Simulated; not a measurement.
# Dy4In2Ge4, PBE: a self-consistent calculation at fixed positions

Program: an electronic-structure code (development build), plane waves with its own PAW datasets. The cell is strained, with displaced atoms. It was generated, and needn't be a real material.

## Input

Lengths are in Å, energies in eV and positions fractional. Keys for the starting density, mixing and convergence are left out.

```yaml
crystal:
  lattice:
    - [7.240764, 0.001941, -0.002335]
    - [0.001941, 7.248645, -5.5e-05]
    - [-0.001334, -3.2e-05, 4.136386]
  atoms:
    - { symbol: Dy, position: [0.175727, 0.679031, 0.501108] }
    - { symbol: Dy, position: [0.319048, 0.17818, 0.502005] }
    - { symbol: Dy, position: [0.825131, 0.317548, 0.499523] }
    - { symbol: Dy, position: [0.675905, 0.819282, 0.49232] }
    - { symbol: In, position: [0.000868, 0.999464, 0.996172] }
    - { symbol: In, position: [0.504053, 0.498656, 0.002847] }
    - { symbol: Ge, position: [0.380732, 0.869622, 0.000372] }
    - { symbol: Ge, position: [0.121033, 0.385415, 0.003277] }
    - { symbol: Ge, position: [0.627457, 0.11693, 0.001207] }
    - { symbol: Ge, position: [0.875982, 0.623938, 0.997128] }
kpoints:
  mp_grid: { grid: [3, 3, 4], shift: [0.5, 0.0, 0.5] }
magnetization:
  spin_polarized: false
scf:
  occupations: { method: fermi_dirac }
  lower_state_search: "off"
hamiltonian:
  pseudopotentials: { kind: paw }
  xc: pbe
basis:
  ecutwfc: 420
```

## Result

- Free energy: -70789.6640 eV per cell, -7078.9664 eV per atom (its zero depends on the PAW datasets)
- Energy extrapolated to zero smearing: -70788.1360 eV per cell
- Valence electrons: 162
- k-points at the start of the run: 18
- Spin: not polarised

Electrons near each atom are the smooth valence density's integral over a sphere (radii in Å: Dy 1.40, In 1.40, Ge 1.40). The spheres may overlap, only waves up to 11 Å⁻¹ are summed, and the values aren't ionic charges.

| Atom | Electrons |
|---|---|
| Dy 1 | 17.98 |
| Dy 2 | 17.96 |
| Dy 3 | 17.97 |
| Dy 4 | 17.99 |
| In 5 | 11.46 |
| In 6 | 11.46 |
| Ge 7 | 13.14 |
| Ge 8 | 13.15 |
| Ge 9 | 13.13 |
| Ge 10 | 13.16 |

Long-wave Fourier components of the smooth valence density, as its integral over the cell times exp(-iG·r), in electrons:

| h k l | d, Å | Re | Im |
|---|---|---|---|
| 0 1 0 | 7.249 | -0.24 | 1.25 |
| 1 0 0 | 7.241 | 0.75 | 0.60 |
| 1 1 0 | 5.124 | -16.4 | -0.35 |
| 1 -1 0 | 5.121 | -16.8 | 1.78 |
| 0 0 1 | 4.136 | 2.95 | -0.57 |
| 0 2 0 | 3.624 | -17.0 | -0.53 |
| 2 0 0 | 3.620 | -16.0 | -1.05 |
| 1 0 -1 | 3.593 | -1.09 | 0.27 |
| 0 1 -1 | 3.593 | -0.96 | 1.02 |
| 0 1 1 | 3.593 | -0.27 | 1.18 |
| 1 0 1 | 3.591 | 0.24 | 1.63 |
| 1 2 0 | 3.242 | -8.07 | -0.71 |
| 1 -2 0 | 3.240 | 8.87 | 0.69 |
| 2 1 0 | 3.240 | 9.60 | 1.16 |

This state isn't known to be the ground state.
